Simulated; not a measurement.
# La2RuO4, a composed functional: a self-consistent calculation at fixed positions

Program: an electronic-structure code (development build), plane waves with its own PAW datasets. The cell is a known structure type with other elements put in, at an estimated volume. It was generated, and needn't be a real material.

## Input

Lengths are in Å, energies in eV and positions fractional. Keys for the starting density, mixing and convergence are left out.

```yaml
crystal:
  lattice:
    - [0.0, 3.895058, 0.0]
    - [3.895058, 0.0, 0.0]
    - [1.947529, 1.947529, -6.41526]
  atoms:
    - { symbol: La, position: [0.1468, 0.1468, 0.7064] }
    - { symbol: La, position: [0.8532, 0.8532, 0.2936] }
    - { symbol: Ru, position: [0.5, 0.5, 0.0] }
    - { symbol: O, position: [0.5, 0.0, 0.0] }
    - { symbol: O, position: [0.0, 0.5, 0.0] }
    - { symbol: O, position: [0.3389, 0.3389, 0.3222] }
    - { symbol: O, position: [0.6611, 0.6611, 0.6778] }
kpoints:
  mp_grid: { grid: [3, 3, 2], shift: [0, 0, 0] }
magnetization:
  spin_polarized: false
scf:
  occupations: { method: fermi_dirac, width: 0.0242 }
hamiltonian:
  pseudopotentials: { kind: paw }
  xc:
    exchange: pbe
    correlation: pbe
    exx: { coeff: 0.152, omega: 0.294 }
basis:
  ecutwfc: 420
```

## Result

The hybrid ran on the mesh above. Its free energy and density were then corrected to a 5×5×3 mesh, by adding the change that a PBE run showed between the two meshes.

- Free energy: -20660.7143 eV per cell, -2951.5306 eV per atom (its zero depends on the PAW datasets)
- Valence electrons: 62
- k-points at the start of the run: 8
- Spin: not polarised

Electrons near each atom are the smooth valence density's integral over a sphere (radii in Å: La 1.40, Ru 1.40, O 0.95). The spheres may overlap, only waves up to 11 Å⁻¹ are summed, and the values aren't ionic charges.

| Atom | Electrons |
|---|---|
| La 1 | 8.15 |
| La 2 | 8.15 |
| Ru 3 | 16.08 |
| O 4 | 5.82 |
| O 5 | 5.82 |
| O 6 | 5.65 |
| O 7 | 5.65 |

Long-wave Fourier components of the smooth valence density, as its integral over the cell times exp(-iG·r), in electrons:

| h k l | d, Å | Re | Im |
|---|---|---|---|
| 0 0 1 | 6.415 | 16.0 | 0.00 |
| 0 1 0 | 3.727 | -10.1 | 0.00 |
| 0 1 1 | 3.727 | -10.1 | 0.00 |
| 1 0 0 | 3.727 | -10.1 | 0.00 |
| 1 0 1 | 3.727 | -10.1 | 0.00 |
| 0 0 2 | 3.208 | 6.13 | 0.00 |
| 0 1 2 | 2.880 | -7.44 | 0.00 |
| 0 1 -1 | 2.880 | -7.44 | 0.00 |
| 1 0 2 | 2.880 | -7.44 | 0.00 |
| 1 0 -1 | 2.880 | -7.44 | 0.00 |
| 1 1 1 | 2.754 | 15.7 | 0.00 |
| 1 -1 0 | 2.754 | 15.7 | 0.00 |
| 1 1 0 | 2.531 | -4.95 | 0.00 |
| 1 1 2 | 2.531 | -4.95 | 0.00 |

This state isn't known to be the ground state.
